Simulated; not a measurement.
# I6Tl2Pb2, Hartree-Fock: a self-consistent calculation at fixed positions

Program: an electronic-structure code (development build), plane waves with its own PAW datasets. The cell is strained, with displaced atoms. It was generated, and needn't be a real material.

## Input

Lengths are in Å, energies in eV and positions fractional. Keys for the starting density, mixing and convergence are left out.

```yaml
crystal:
  lattice:
    - [4.486502, -0.017734, -0.041781]
    - [2.271789, -7.356118, -0.107237]
    - [0.107113, -0.137563, -11.470535]
  atoms:
    - { symbol: I, position: [0.927871, 0.152756, 0.752647] }
    - { symbol: I, position: [0.073916, 0.842425, 0.249689] }
    - { symbol: Tl, position: [0.246472, 0.510132, 0.752276] }
    - { symbol: Tl, position: [0.76061, 0.496885, 0.247077] }
    - { symbol: I, position: [0.646235, 0.714581, 0.944221] }
    - { symbol: I, position: [0.348979, 0.285358, 0.43881] }
    - { symbol: I, position: [0.365571, 0.290989, 0.055655] }
    - { symbol: I, position: [0.658162, 0.725038, 0.557036] }
    - { symbol: Pb, position: [0.00216, 0.000988, 0.001984] }
    - { symbol: Pb, position: [0.00465, 0.996631, 0.498679] }
kpoints:
  mp_grid: { grid: [3, 2, 1], shift: [0, 0, 0] }
magnetization:
  spin_polarized: false
scf:
  occupations: { method: fermi_dirac }
hamiltonian:
  pseudopotentials: { kind: paw }
  xc: hf
basis:
  ecutwfc: 420
```

## Result

The hybrid ran on the mesh above. Its free energy and density were then corrected to a 4×3×2 mesh, by adding the change that a PBE run showed between the two meshes.

- Free energy: -90874.7986 eV per cell, -9087.4799 eV per atom (its zero depends on the PAW datasets)
- Valence electrons: 156
- k-points at the start of the run: 4
- Spin: not polarised

Electrons near each atom are the smooth valence density's integral over a sphere (radii in Å: I 1.40, Tl 1.40, Pb 1.40). The spheres may overlap, only waves up to 11 Å⁻¹ are summed, and the values aren't ionic charges.

| Atom | Electrons |
|---|---|
| I 1 | 15.17 |
| I 2 | 15.19 |
| Tl 3 | 11.12 |
| Tl 4 | 11.13 |
| I 5 | 15.17 |
| I 6 | 15.17 |
| I 7 | 15.17 |
| I 8 | 15.18 |
| Pb 9 | 11.78 |
| Pb 10 | 11.78 |

Long-wave Fourier components of the smooth valence density, as the integral over the cell of the density times exp(-iG·r), in electrons:

| h k l | d, Å | Re | Im |
|---|---|---|---|
| 0 0 1 | 11.467 | 0.95 | -0.66 |
| 0 1 0 | 7.346 | 5.79 | 1.22 |
| 0 1 1 | 6.253 | 1.58 | 0.09 |
| 0 1 -1 | 6.120 | -4.80 | -1.41 |
| 0 0 2 | 5.733 | 15.9 | 0.83 |
| 0 1 2 | 4.572 | 17.0 | -0.02 |
| 0 1 -2 | 4.469 | 14.1 | 0.30 |
| 1 1 0 | 4.299 | 8.21 | 1.79 |
| 1 0 0 | 4.281 | 12.3 | 0.37 |
| 1 1 1 | 4.059 | 10.6 | -0.11 |
| 1 0 1 | 4.025 | -9.12 | 0.48 |
| 1 0 -1 | 3.997 | 5.98 | 0.37 |
| 1 1 -1 | 3.993 | -5.43 | -0.47 |
| 0 0 3 | 3.822 | -0.15 | -0.96 |

This state isn't known to be the ground state.
